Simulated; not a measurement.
# Cs2SbAgCl6, a composed functional: a self-consistent calculation at fixed positions

Program: an electronic-structure code (development build), plane waves with its own PAW datasets. The cell is disordered. It was generated, and needn't be a real material.

## Input

Lengths are in Å, energies in eV and positions fractional. Keys for the starting density, mixing and convergence are left out.

```yaml
crystal:
  lattice:
    - [6.91818, -0.679006, -0.58075]
    - [0.201017, 6.72539, 0.621705]
    - [-0.457712, -2.256117, 6.767808]
  atoms:
    - { symbol: Cs, position: [0.064181, 0.052472, 0.512566] }
    - { symbol: Cs, position: [0.28392, 0.737296, 0.963342] }
    - { symbol: Sb, position: [0.768576, 0.454488, 0.288968] }
    - { symbol: Ag, position: [0.539974, 0.812305, 0.493037] }
    - { symbol: Cl, position: [0.480153, 0.411917, 0.56231] }
    - { symbol: Cl, position: [0.178065, 0.507628, 0.356486] }
    - { symbol: Cl, position: [0.843651, 0.495641, 0.693212] }
    - { symbol: Cl, position: [0.762079, 0.847315, 0.878886] }
    - { symbol: Cl, position: [0.81373, 0.236909, 0.91158] }
    - { symbol: Cl, position: [0.283215, 0.261568, 0.064209] }
kpoints:
  mp_grid: { grid: [3, 3, 3], shift: [0.0, 0.0, 0.5] }
magnetization:
  spin_polarized: false
scf:
  occupations: { method: fermi_dirac }
  lower_state_search: "off"
hamiltonian:
  pseudopotentials: { kind: paw }
  xc: { exchange: { rpw86: 0.67, slater: 0.33 }, correlation: lda }
basis:
  ecutwfc: 420
```

## Result

- Free energy: -32059.1004 eV per cell, -3205.9100 eV per atom (its zero depends on the PAW datasets)
- Energy extrapolated to zero smearing: -32058.9824 eV per cell
- Valence electrons: 94
- k-points at the start of the run: 14
- Spin: not polarised

Electrons near each atom are the smooth valence density's integral over a sphere (radii in Å: Cs 1.40, Sb 1.40, Ag 1.40, Cl 1.28). The spheres may overlap, only waves up to 11 Å⁻¹ are summed, and the values aren't ionic charges.

| Atom | Electrons |
|---|---|
| Cs 1 | 6.67 |
| Cs 2 | 6.67 |
| Sb 3 | 12.75 |
| Ag 4 | 17.80 |
| Cl 5 | 6.18 |
| Cl 6 | 6.15 |
| Cl 7 | 6.16 |
| Cl 8 | 6.11 |
| Cl 9 | 6.10 |
| Cl 10 | 6.17 |

Long-wave Fourier components of the smooth valence density, as its integral over the cell times exp(-iG·r), in electrons:

| h k l | d, Å | Re | Im |
|---|---|---|---|
| 0 0 1 | 6.897 | -16.8 | -2.95 |
| 1 0 0 | 6.894 | -8.83 | 12.3 |
| 0 1 0 | 6.542 | -13.8 | 6.42 |
| 0 1 -1 | 5.441 | 7.72 | -22.0 |
| 1 0 -1 | 5.236 | 15.8 | -5.18 |
| 1 -1 0 | 5.013 | -1.99 | 8.97 |
| 1 0 1 | 4.582 | 9.08 | -4.41 |
| 1 1 0 | 4.517 | -3.31 | -20.9 |
| 1 1 -1 | 4.310 | 10.3 | 13.2 |
| 0 1 1 | 4.264 | -1.52 | -0.36 |
| 1 -1 1 | 4.234 | -8.76 | -3.85 |
| 1 -1 -1 | 3.897 | 1.08 | -10.1 |
| 0 0 2 | 3.449 | 16.3 | 10.2 |
| 2 0 0 | 3.447 | -9.02 | 1.21 |

This state isn't known to be the ground state.
